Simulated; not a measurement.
# O6VSr2Ni, HSE06: a self-consistent calculation at fixed positions

Program: an electronic-structure code (development build), plane waves with its own PAW datasets. The cell is a known structure type with other elements put in, then strained and with its atoms displaced. It was generated, and needn't be a real material.

## Input

Lengths are in Å, energies in eV and positions fractional. Keys for the starting density, mixing and convergence are left out.

```yaml
crystal:
  lattice:
    - [-0.065357, 5.495608, 0.023282]
    - [5.533969, -0.065357, 0.046992]
    - [2.700849, 2.69855, -3.848879]
  atoms:
    - { symbol: O, position: [0.220384, 0.276598, 0.016195] }
    - { symbol: O, position: [0.271594, 0.781723, 0.003788] }
    - { symbol: O, position: [0.79004, 0.731903, 0.988726] }
    - { symbol: O, position: [0.71617, 0.243353, 0.003] }
    - { symbol: O, position: [0.262887, 0.24413, 0.486411] }
    - { symbol: O, position: [0.752231, 0.743631, 0.516551] }
    - { symbol: V, position: [0.506382, 0.477447, 0.006084] }
    - { symbol: Sr, position: [0.747444, 0.25329, 0.490008] }
    - { symbol: Sr, position: [0.247394, 0.750581, 0.502855] }
    - { symbol: Ni, position: [0.995302, 0.99431, 0.014588] }
kpoints:
  mp_grid: { grid: [2, 2, 3], shift: [0, 0, 0] }
magnetization:
  spin_polarized: false
scf:
  occupations: { method: gaussian, width: 0.0967 }
hamiltonian:
  pseudopotentials: { kind: paw }
  xc: hse06
basis:
  ecutwfc: 420
```

## Result

The hybrid ran on the mesh above. Its free energy and density were then corrected to a 4×4×5 mesh, by adding the change that a PBE run showed between the two meshes.

- Free energy: -19251.9860 eV per cell, -1925.1986 eV per atom (its zero depends on the PAW datasets)
- Valence electrons: 87
- k-points at the start of the run: 8
- Spin: not polarised

Electrons near each atom are the smooth valence density's integral over a sphere (radii in Å: O 0.95, V 1.40, Sr 1.40, Ni 1.38). The spheres may overlap, only waves up to 11 Å⁻¹ are summed, and the values aren't ionic charges.

| Atom | Electrons |
|---|---|
| O 1 | 5.72 |
| O 2 | 5.65 |
| O 3 | 5.69 |
| O 4 | 5.75 |
| O 5 | 5.70 |
| O 6 | 5.71 |
| V 7 | 13.57 |
| Sr 8 | 8.04 |
| Sr 9 | 8.04 |
| Ni 10 | 18.13 |

Long-wave Fourier components of the smooth valence density, as its integral over the cell times exp(-iG·r), in electrons:

| h k l | d, Å | Re | Im |
|---|---|---|---|
| 0 1 0 | 4.543 | 5.09 | -0.83 |
| 1 0 0 | 4.504 | 5.47 | 0.68 |
| 0 1 1 | 4.470 | 2.85 | -1.86 |
| 1 0 1 | 4.467 | 4.76 | -0.26 |
| 1 -1 0 | 3.946 | 21.7 | -4.36 |
| 0 0 1 | 3.884 | 22.4 | -2.28 |
| 1 1 1 | 3.853 | 21.9 | -0.14 |
| 1 -1 1 | 2.776 | 19.8 | -2.72 |
| 0 2 1 | 2.766 | 20.9 | 4.23 |
| 1 1 0 | 2.760 | 19.8 | 1.92 |
| 1 -1 -1 | 2.760 | 19.4 | -0.42 |
| 2 0 1 | 2.747 | 21.1 | -1.54 |
| 1 1 2 | 2.711 | 19.5 | -0.59 |
| 1 -2 0 | 2.383 | 1.77 | 1.51 |

This state isn't known to be the ground state.
